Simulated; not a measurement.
# La4Sn2Zn10, PBE: a self-consistent calculation at fixed positions

Program: an electronic-structure code (development build), plane waves with its own PAW datasets. The cell is a known structure type with other elements put in, then strained and with its atoms displaced. It was generated, and needn't be a real material.

## Input

Lengths are in Å, energies in eV and positions fractional. Keys for the starting density, mixing and convergence are left out.

```yaml
crystal:
  lattice:
    - [4.605757, -0.037885, 0.132363]
    - [2.373166, -8.423347, 0.012408]
    - [-0.269699, -0.059056, -8.891284]
  atoms:
    - { symbol: La, position: [0.78077, 0.449312, 0.713925] }
    - { symbol: La, position: [0.140605, 0.581594, 0.243184] }
    - { symbol: La, position: [0.022679, 0.002368, 0.982335] }
    - { symbol: La, position: [0.982188, 0.981699, 0.505633] }
    - { symbol: Sn, position: [0.480366, 0.100434, 0.740639] }
    - { symbol: Sn, position: [0.592553, 0.901894, 0.254546] }
    - { symbol: Zn, position: [0.166808, 0.613629, 0.92037] }
    - { symbol: Zn, position: [0.854849, 0.364806, 0.368376] }
    - { symbol: Zn, position: [0.767677, 0.378516, 0.102845] }
    - { symbol: Zn, position: [0.237803, 0.591764, 0.613356] }
    - { symbol: Zn, position: [0.388208, 0.29041, 0.981938] }
    - { symbol: Zn, position: [0.655942, 0.67773, 0.497839] }
    - { symbol: Zn, position: [0.661607, 0.694472, 0.008858] }
    - { symbol: Zn, position: [0.362728, 0.294778, 0.532657] }
    - { symbol: Zn, position: [0.588832, 0.788204, 0.749439] }
    - { symbol: Zn, position: [0.3802, 0.174078, 0.256841] }
kpoints:
  mp_grid: { grid: [4, 2, 2], shift: [0.0, 0.0, 0.5] }
magnetization:
  spin_polarized: false
scf:
  occupations: { method: fermi_dirac }
  lower_state_search: "off"
hamiltonian:
  pseudopotentials: { kind: paw }
  xc: pbe
basis:
  ecutwfc: 420
```

## Result

- Free energy: -70243.1788 eV per cell, -4390.1987 eV per atom (its zero depends on the PAW datasets)
- Energy extrapolated to zero smearing: -70243.0648 eV per cell
- Valence electrons: 192
- k-points at the start of the run: 8
- Spin: not polarised

Electrons near each atom are the smooth valence density's integral over a sphere (radii in Å: La 1.40, Sn 1.40, Zn 1.40). The spheres may overlap, only waves up to 11 Å⁻¹ are summed, and the values aren't ionic charges.

| Atom | Electrons |
|---|---|
| La 1 | 8.41 |
| La 2 | 8.26 |
| La 3 | 8.16 |
| La 4 | 8.20 |
| Sn 5 | 12.52 |
| Sn 6 | 12.49 |
| Zn 7 | 11.34 |
| Zn 8 | 11.34 |
| Zn 9 | 11.37 |
| Zn 10 | 11.49 |
| Zn 11 | 11.31 |
| Zn 12 | 11.44 |
| Zn 13 | 11.42 |
| Zn 14 | 11.42 |
| Zn 15 | 11.38 |
| Zn 16 | 11.40 |

Long-wave Fourier components of the smooth valence density, as its integral over the cell times exp(-iG·r), in electrons:

| h k l | d, Å | Re | Im |
|---|---|---|---|
| 0 0 1 | 8.879 | -0.57 | 1.66 |
| 0 1 0 | 8.403 | -18.3 | -0.38 |
| 0 1 1 | 6.146 | -13.3 | -0.52 |
| 0 1 -1 | 6.062 | 13.3 | 4.10 |
| 1 1 0 | 4.455 | -30.5 | 3.26 |
| 0 0 2 | 4.440 | 6.89 | -6.14 |
| 1 0 0 | 4.417 | -28.8 | 6.27 |
| 0 2 0 | 4.202 | -13.0 | -7.23 |
| 1 1 -1 | 4.071 | 10.9 | -1.36 |
| 1 0 -1 | 4.053 | -8.62 | 9.26 |
| 0 1 2 | 3.948 | -20.9 | 8.33 |
| 0 1 -2 | 3.903 | -19.3 | -5.02 |
| 1 1 1 | 3.899 | -6.05 | 6.48 |
| 1 0 1 | 3.862 | 10.1 | -7.58 |

This state isn't known to be the ground state.
